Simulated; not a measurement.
# Co2Cu2Li2O8, PBE +U: a self-consistent calculation at fixed positions

Program: an electronic-structure code (development build), plane waves with its own PAW datasets. The cell is a known structure type with other elements put in, at an estimated volume. It was generated, and needn't be a real material.

## Input

Lengths are in Å, energies in eV and positions fractional. Keys for the starting density, mixing and convergence are left out.

```yaml
crystal:
  lattice:
    - [0.0, 5.66551198, 0.0]
    - [5.51144142, 0.0, 0.0]
    - [2.75572022, 2.83275599, -4.26619847]
  atoms:
    - { symbol: Co, position: [0.637, 0.387, 0.226] }
    - { symbol: Co, position: [0.363, 0.613, 0.774] }
    - { symbol: Cu, position: [0.0, 0.0, 0.0] }
    - { symbol: Cu, position: [0.5, 0.0, 0.0] }
    - { symbol: Li, position: [0.0, 0.0, 0.5] }
    - { symbol: Li, position: [0.0, 0.5, 0.5] }
    - { symbol: O, position: [0.285, 0.275, 0.45] }
    - { symbol: O, position: [0.765, 0.275, 0.45] }
    - { symbol: O, position: [0.715, 0.725, 0.55] }
    - { symbol: O, position: [0.235, 0.725, 0.55] }
    - { symbol: O, position: [0.25, 0.23, 0.0] }
    - { symbol: O, position: [0.25, 0.77, 0.0] }
    - { symbol: O, position: [0.75, 0.23, 0.0] }
    - { symbol: O, position: [0.75, 0.77, 0.0] }
kpoints:
  mp_grid: { grid: [4, 4, 4], shift: [0.0, 0.0, 0.5] }
magnetization:
  spin_polarized: true
scf:
  occupations: { method: fermi_dirac }
hamiltonian:
  pseudopotentials: { kind: paw }
  xc: pbe
  hubbard:
    projectors: all-electron-ortho-atomic
    sites:
      - { species: Co, l: d, u: 4.06, j: 0.64 }
      - { species: Cu, l: d, u: 3.83, j: 0.46 }
basis:
  ecutwfc: 420
```

## Result

- Free energy: -28436.5533 eV per cell, -2031.1824 eV per atom (its zero depends on the PAW datasets)
- Energy extrapolated to zero smearing: -28436.4763 eV per cell
- Valence electrons: 126
- k-points at the start of the run: 32 (the crystal's symmetry wasn't imposed)
- Spin: collinear
- Total spin moment of the cell: about -6.1 μB

Electrons near each atom are the smooth valence density's integral over a sphere (radii in Å: Co 1.39, Cu 1.40, Li 1.40, O 0.95). The spheres may overlap, only waves up to 11 Å⁻¹ are summed, and the values aren't ionic charges. The spin moments are the program's own, from other spheres that don't overlap.

| Atom | Electrons | Spin moment, μB |
|---|---|---|
| Co 1 | 18.87 | -2.28 |
| Co 2 | 18.87 | -2.28 |
| Cu 3 | 19.39 | 0.48 |
| Cu 4 | 19.39 | 0.48 |
| Li 5 | 3.54 | -0.02 |
| Li 6 | 3.54 | -0.02 |
| O 7 | 5.67 | -0.31 |
| O 8 | 5.67 | -0.31 |
| O 9 | 5.67 | -0.31 |
| O 10 | 5.67 | -0.31 |
| O 11 | 5.72 | -0.04 |
| O 12 | 5.72 | -0.04 |
| O 13 | 5.72 | -0.04 |
| O 14 | 5.72 | -0.04 |

Long-wave Fourier components of the smooth valence density, as its integral over the cell times exp(-iG·r), in electrons:

| h k l | d, Å | Re | Im |
|---|---|---|---|
| 1 0 0 | 4.720 | -15.7 | 0.00 |
| 1 0 1 | 4.720 | 15.7 | 0.00 |
| 0 1 0 | 4.630 | 10.6 | 0.00 |
| 0 1 1 | 4.630 | 10.6 | 0.00 |
| 0 0 1 | 4.266 | 33.2 | 0.00 |
| 1 1 0 | 2.899 | 24.2 | 0.00 |
| 1 -1 1 | 2.899 | -24.2 | 0.00 |
| 1 1 2 | 2.899 | -24.2 | 0.00 |
| 1 -1 -1 | 2.899 | 24.2 | 0.00 |
| 2 0 1 | 2.833 | 0.45 | 0.00 |
| 0 2 1 | 2.756 | 48.1 | 0.00 |
| 1 0 2 | 2.542 | 21.6 | 0.00 |
| 1 0 -1 | 2.542 | -21.6 | 0.00 |
| 0 1 -1 | 2.527 | 47.5 | 0.00 |

This state isn't known to be the ground state.
